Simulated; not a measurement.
# RuTi, HSE06 with spin-orbit coupling: a self-consistent calculation at fixed positions

Program: an electronic-structure code (development build), plane waves with its own PAW datasets. The cell is strained, with displaced atoms. It was generated, and needn't be a real material.

## Input

Lengths are in Å, energies in eV and positions fractional. Keys for the starting density, mixing and convergence are left out.

```yaml
crystal:
  lattice:
    - [3.021249, 0.008335, -0.109779]
    - [0.008335, 3.117657, 0.004181]
    - [-0.109779, 0.004181, 3.052483]
  atoms:
    - { symbol: Ru, position: [0.011499, 0.982004, 0.997503], spin: 2, spin_axis: [-0.03594, 0.00137, 0.99935] }
    - { symbol: Ti, position: [0.480662, 0.513109, 0.476158], spin: 1, spin_axis: [-0.03594, 0.00137, 0.99935] }
kpoints:
  mp_grid: { grid: [4, 4, 4], shift: [0, 0, 0] }
magnetization:
  noncollinear: true
  spin_orbit: true
scf:
  occupations: { method: fermi_dirac }
hamiltonian:
  pseudopotentials: { kind: paw_fr }
  xc: hse06
basis:
  ecutwfc: 420
```

## Result

The hybrid ran on the mesh above. Its free energy and density were then corrected to a 6×6×6 mesh, by adding the change that a PBE run showed between the two meshes.

- Free energy: -8380.0814 eV per cell, -4190.0407 eV per atom (its zero depends on the PAW datasets)
- Valence electrons: 28
- k-points at the start of the run: 64
- Spin: spinor wavefunctions, with every site's spin moment under 0.01 μB

Electrons near each atom are the smooth valence density's integral over a sphere (radii in Å: Ru 1.40, Ti 1.40). The spheres may overlap, only waves up to 11 Å⁻¹ are summed, and the values aren't ionic charges.

| Atom | Electrons |
|---|---|
| Ru 1 | 15.41 |
| Ti 2 | 11.21 |

Long-wave Fourier components of the smooth valence density, as its integral over the cell times exp(-iG·r), in electrons:

| h k l | d, Å | Re | Im |
|---|---|---|---|
| 0 1 0 | 3.118 | 2.52 | 1.77 |
| 0 0 1 | 3.046 | 2.57 | -0.96 |
| 1 0 0 | 3.015 | 2.49 | -1.61 |
| 1 0 -1 | 2.225 | 12.1 | -0.75 |
| 0 1 1 | 2.182 | 11.7 | 1.19 |
| 0 1 -1 | 2.176 | 11.6 | -0.57 |
| 1 1 0 | 2.174 | 11.7 | 0.47 |
| 1 -1 0 | 2.161 | 11.4 | -0.14 |
| 1 0 1 | 2.070 | 10.7 | 0.97 |
| 1 1 -1 | 1.813 | 0.64 | 0.58 |
| 1 -1 -1 | 1.809 | 0.52 | -1.17 |
| 1 1 1 | 1.729 | 0.53 | -0.48 |
| 1 -1 1 | 1.720 | 0.63 | -2.01 |
| 0 2 0 | 1.559 | 6.42 | 0.24 |

This state isn't known to be the ground state.
